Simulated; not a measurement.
# Zn2P2Ca, HSE06: a self-consistent calculation at fixed positions

Program: an electronic-structure code (development build), plane waves with its own PAW datasets. The cell is strained, with displaced atoms. It was generated, and needn't be a real material.

## Input

Lengths are in Å, energies in eV and positions fractional. Keys for the starting density, mixing and convergence are left out.

```yaml
crystal:
  lattice:
    - [1.961236, 3.40928, -0.005857]
    - [-2.095279, 3.48667, 0.036193]
    - [-0.071188, 0.02965, 6.729559]
  atoms:
    - { symbol: Zn, position: [0.327249, 0.340374, 0.636328] }
    - { symbol: Zn, position: [0.701934, 0.641687, 0.375152] }
    - { symbol: P, position: [0.330037, 0.336129, 0.25337] }
    - { symbol: P, position: [0.670365, 0.655501, 0.736808] }
    - { symbol: Ca, position: [0.97366, 0.969608, 0.00085] }
kpoints:
  mp_grid: { grid: [4, 3, 2], shift: [0, 0, 0] }
magnetization:
  spin_polarized: false
scf:
  occupations: { method: fermi_dirac, width: 0.0384 }
hamiltonian:
  pseudopotentials: { kind: paw }
  xc: hse06
basis:
  ecutwfc: 420
```

## Result

The hybrid ran on the mesh above. Its free energy and density were then corrected to a 5×5×3 mesh, by adding the change that a PBE run showed between the two meshes.

- Free energy: -9971.6201 eV per cell, -1994.3240 eV per atom (its zero depends on the PAW datasets)
- Valence electrons: 44
- k-points at the start of the run: 14
- Spin: not polarised

Electrons near each atom are the smooth valence density's integral over a sphere (radii in Å: Zn 1.40, P 1.39, Ca 1.40). The spheres may overlap, only waves up to 11 Å⁻¹ are summed, and the values aren't ionic charges.

| Atom | Electrons |
|---|---|
| Zn 1 | 11.39 |
| Zn 2 | 11.40 |
| P 3 | 4.69 |
| P 4 | 4.73 |
| Ca 5 | 8.48 |

Long-wave Fourier components of the smooth valence density, as its integral over the cell times exp(-iG·r), in electrons:

| h k l | d, Å | Re | Im |
|---|---|---|---|
| 0 0 1 | 6.728 | -6.82 | 0.46 |
| 0 1 0 | 3.554 | -7.20 | 0.54 |
| 1 1 0 | 3.446 | -5.96 | 2.47 |
| 1 0 0 | 3.437 | -3.05 | 1.66 |
| 0 0 2 | 3.364 | 0.27 | -0.26 |
| 0 1 1 | 3.172 | 19.6 | 1.24 |
| 0 1 -1 | 3.114 | 5.75 | 0.79 |
| 1 0 -1 | 3.078 | 2.05 | 1.25 |
| 1 1 1 | 3.077 | 4.32 | 2.49 |
| 1 1 -1 | 3.057 | 18.7 | 2.08 |
| 1 0 1 | 3.044 | 18.1 | -1.22 |
| 0 1 2 | 2.471 | -5.65 | 1.14 |
| 1 0 -2 | 2.420 | 19.3 | 0.45 |
| 1 1 2 | 2.417 | 18.1 | 0.18 |

This state isn't known to be the ground state.
